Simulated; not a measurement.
# Ga2Se4CdGe, a composed functional: a self-consistent calculation at fixed positions

Program: an electronic-structure code (development build), plane waves with its own PAW datasets. The cell is a crystal's, with a point defect. It was generated, and needn't be a real material.

## Input

Lengths are in Å, energies in eV and positions fractional. Keys for the starting density, mixing and convergence are left out.

```yaml
crystal:
  lattice:
    - [0.039673, 5.697408, 0.095184]
    - [5.681496, 0.039673, -0.033483]
    - [2.892973, 2.776468, -5.489548]
  atoms:
    - { symbol: Ga, position: [0.805874, 0.316597, 0.462769] }
    - { symbol: Se, position: [0.378893, 0.445537, 0.733981] }
    - { symbol: Se, position: [0.532933, 0.13309, 0.308527] }
    - { symbol: Se, position: [0.982698, 0.926244, 0.67999] }
    - { symbol: Se, position: [0.167752, 0.641794, 0.275913] }
    - { symbol: Ga, position: [0.516542, 0.512092, 0.032055] }
    - { symbol: Cd, position: [0.001991, 0.037285, 0.968018] }
    - { symbol: Ge, position: [0.459745, 0.013369, 0.988843] }
kpoints:
  mp_grid: { grid: [2, 2, 2], shift: [0, 0, 0] }
magnetization:
  spin_polarized: false
scf:
  occupations: { method: fermi_dirac, width: 0.1121 }
hamiltonian:
  pseudopotentials: { kind: paw }
  xc:
    exchange: pbe
    correlation: pbe
    exx: { coeff: 0.257, omega: 0.244 }
basis:
  ecutwfc: 420
```

## Result

The hybrid ran on the mesh above. Its free energy and density were then corrected to a 4×4×3 mesh, by adding the change that a PBE run showed between the two meshes.

- Free energy: -42001.3656 eV per cell, -5250.1707 eV per atom (its zero depends on the PAW datasets)
- Valence electrons: 124
- k-points at the start of the run: 8
- Spin: not polarised

Electrons near each atom are the smooth valence density's integral over a sphere (radii in Å: Ga 1.40, Se 1.40, Cd 1.40, Ge 1.40). The spheres may overlap, only waves up to 11 Å⁻¹ are summed, and the values aren't ionic charges.

| Atom | Electrons |
|---|---|
| Ga 1 | 12.06 |
| Se 2 | 15.04 |
| Se 3 | 15.11 |
| Se 4 | 15.08 |
| Se 5 | 15.36 |
| Ga 6 | 12.23 |
| Cd 7 | 18.92 |
| Ge 8 | 13.16 |

Long-wave Fourier components of the smooth valence density, as its integral over the cell times exp(-iG·r), in electrons:

| h k l | d, Å | Re | Im |
|---|---|---|---|
| 0 0 1 | 5.518 | 14.6 | -0.74 |
| 1 0 0 | 5.131 | -4.73 | -8.73 |
| 0 1 1 | 5.076 | 14.5 | 11.3 |
| 0 1 0 | 5.026 | 12.8 | -12.2 |
| 1 0 1 | 4.993 | -8.63 | 1.30 |
| 1 1 1 | 4.051 | 6.40 | 4.91 |
| 1 -1 0 | 3.994 | 5.51 | -5.80 |
| 1 1 0 | 3.289 | 33.2 | 23.8 |
| 1 -1 -1 | 3.285 | 28.1 | -39.0 |
| 1 1 2 | 3.242 | 7.16 | -51.1 |
| 1 -1 1 | 3.187 | 15.6 | 45.3 |
| 1 0 -1 | 3.138 | -10.6 | -19.1 |
| 0 1 2 | 3.105 | 26.4 | -6.46 |
| 0 1 -1 | 3.071 | 13.8 | 0.10 |

This state isn't known to be the ground state.
